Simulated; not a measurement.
# TeRb2Cl6, PBE: a self-consistent calculation at fixed positions

Program: an electronic-structure code (development build), plane waves with its own PAW datasets. The cell is a known structure type with other elements put in, then strained and with its atoms displaced. It was generated, and needn't be a real material.

## Input

Lengths are in Å, energies in eV and positions fractional. Keys for the starting density, mixing and convergence are left out.

```yaml
crystal:
  lattice:
    - [-0.005081, 7.232145, 0.096708]
    - [7.016866, -0.005081, -0.022715]
    - [3.521954, 3.545148, -4.997497]
  atoms:
    - { symbol: Te, position: [0.996949, 0.007658, 0.99008] }
    - { symbol: Rb, position: [0.250558, 0.746405, 0.507866] }
    - { symbol: Rb, position: [0.735771, 0.251503, 0.51038] }
    - { symbol: Cl, position: [0.250422, 0.251872, 0.490349] }
    - { symbol: Cl, position: [0.766652, 0.754377, 0.488515] }
    - { symbol: Cl, position: [0.240398, 0.245864, 0.999897] }
    - { symbol: Cl, position: [0.249453, 0.744847, 0.994371] }
    - { symbol: Cl, position: [0.753814, 0.737164, 0.017507] }
    - { symbol: Cl, position: [0.732675, 0.234547, 0.010542] }
kpoints:
  mp_grid: { grid: [3, 3, 4], shift: [0.5, 0.5, 0.5] }
magnetization:
  spin_polarized: false
scf:
  occupations: { method: fermi_dirac }
  lower_state_search: "off"
hamiltonian:
  pseudopotentials: { kind: paw }
  xc: pbe
basis:
  ecutwfc: 420
```

## Result

- Free energy: -20002.8335 eV per cell, -2222.5371 eV per atom (its zero depends on the PAW datasets)
- Energy extrapolated to zero smearing: -20002.8335 eV per cell
- Valence electrons: 76
- k-points at the start of the run: 18
- Spin: not polarised

Electrons near each atom are the smooth valence density's integral over a sphere (radii in Å: Te 1.40, Rb 1.40, Cl 1.28). The spheres may overlap, only waves up to 11 Å⁻¹ are summed, and the values aren't ionic charges.

| Atom | Electrons |
|---|---|
| Te 1 | 13.95 |
| Rb 2 | 7.44 |
| Rb 3 | 7.44 |
| Cl 4 | 6.21 |
| Cl 5 | 6.21 |
| Cl 6 | 6.23 |
| Cl 7 | 6.19 |
| Cl 8 | 6.23 |
| Cl 9 | 6.21 |

Long-wave Fourier components of the smooth valence density, as the integral over the cell of the density times exp(-iG·r), in electrons:

| h k l | d, Å | Re | Im |
|---|---|---|---|
| 1 0 0 | 5.949 | 13.2 | 0.12 |
| 1 0 1 | 5.799 | 14.3 | 0.96 |
| 0 1 1 | 5.774 | 13.7 | 0.20 |
| 0 1 0 | 5.739 | 13.1 | -0.58 |
| 1 -1 0 | 5.039 | 10.6 | -0.30 |
| 0 0 1 | 5.033 | 10.6 | 0.02 |
| 1 1 1 | 5.032 | 10.6 | 1.43 |
| 2 0 1 | 3.615 | 11.9 | 0.30 |
| 1 -1 -1 | 3.603 | 11.9 | 1.99 |
| 1 1 0 | 3.584 | 11.8 | 1.24 |
| 1 1 2 | 3.534 | 11.7 | 0.93 |
| 1 -1 1 | 3.520 | 11.5 | 0.32 |
| 0 2 1 | 3.508 | 11.7 | -1.99 |
| 2 -1 0 | 3.087 | 12.4 | 0.81 |

This state isn't known to be the ground state.
